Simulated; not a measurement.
# O2S2La2Cu2, a composed functional: a self-consistent calculation at fixed positions

Program: an electronic-structure code (development build), plane waves with its own PAW datasets. The cell matches entry 1532334 of the Crystallography Open Database, at 1.001 times its volume per atom.

## Input

Lengths are in Å, energies in eV and positions fractional. Keys for the starting density, mixing and convergence are left out.

```yaml
crystal:
  lattice:
    - [3.997674, 0.0, 0.0]
    - [0.0, 3.997674, 0.0]
    - [0.0, 0.0, 8.520465]
  atoms:
    - { symbol: O, position: [0.25, 0.75, 0.0] }
    - { symbol: O, position: [0.75, 0.25, 0.0] }
    - { symbol: S, position: [0.25, 0.25, 0.661] }
    - { symbol: S, position: [0.75, 0.75, 0.339] }
    - { symbol: La, position: [0.25, 0.25, 0.1478] }
    - { symbol: La, position: [0.75, 0.75, 0.8522] }
    - { symbol: Cu, position: [0.25, 0.75, 0.5] }
    - { symbol: Cu, position: [0.75, 0.25, 0.5] }
kpoints:
  mp_grid: { grid: [3, 3, 1], shift: [0, 0, 0] }
magnetization:
  spin_polarized: false
scf:
  occupations: { method: fermi_dirac, width: 0.0123 }
hamiltonian:
  pseudopotentials: { kind: paw }
  xc: { exchange: pbesol, correlation: pbesol, exx: { coeff: 0.379 } }
basis:
  ecutwfc: 420
```

## Result

The hybrid ran on the mesh above. Its free energy and density were then corrected to a 5×5×2 mesh, by adding the change that a PBEsol run showed between the two meshes.

- Free energy: -28542.5552 eV per cell, -3567.8194 eV per atom (its zero depends on the PAW datasets)
- Valence electrons: 84
- k-points at the start of the run: 3
- Spin: not polarised

Electrons near each atom are the smooth valence density's integral over a sphere (radii in Å: O 0.95, S 1.32, La 1.40, Cu 1.40). The spheres may overlap, only waves up to 11 Å⁻¹ are summed, and the values aren't ionic charges.

| Atom | Electrons |
|---|---|
| O 1 | 5.78 |
| O 2 | 5.78 |
| S 3 | 5.45 |
| S 4 | 5.45 |
| La 5 | 8.22 |
| La 6 | 8.22 |
| Cu 7 | 18.59 |
| Cu 8 | 18.59 |

Long-wave Fourier components of the smooth valence density, as its integral over the cell times exp(-iG·r), in electrons:

| h k l | d, Å | Re | Im |
|---|---|---|---|
| 0 0 1 | 8.521 | -19.3 | 0.00 |
| 0 0 2 | 4.260 | 36.7 | 0.00 |
| 0 1 1 | 3.619 | -2.47 | 0.00 |
| 0 1 -1 | 3.619 | 2.47 | 0.00 |
| 1 0 1 | 3.619 | -2.47 | 0.00 |
| 1 0 -1 | 3.619 | 2.47 | 0.00 |
| 0 1 2 | 2.915 | -11.8 | 0.00 |
| 0 1 -2 | 2.915 | 11.8 | 0.00 |
| 1 0 2 | 2.915 | -11.8 | 0.00 |
| 1 0 -2 | 2.915 | 11.8 | 0.00 |
| 0 0 3 | 2.840 | -21.9 | 0.00 |
| 1 1 0 | 2.827 | 25.4 | 0.00 |
| 1 -1 0 | 2.827 | -25.4 | 0.00 |
| 1 1 1 | 2.683 | -21.0 | 0.00 |

This state isn't known to be the ground state.
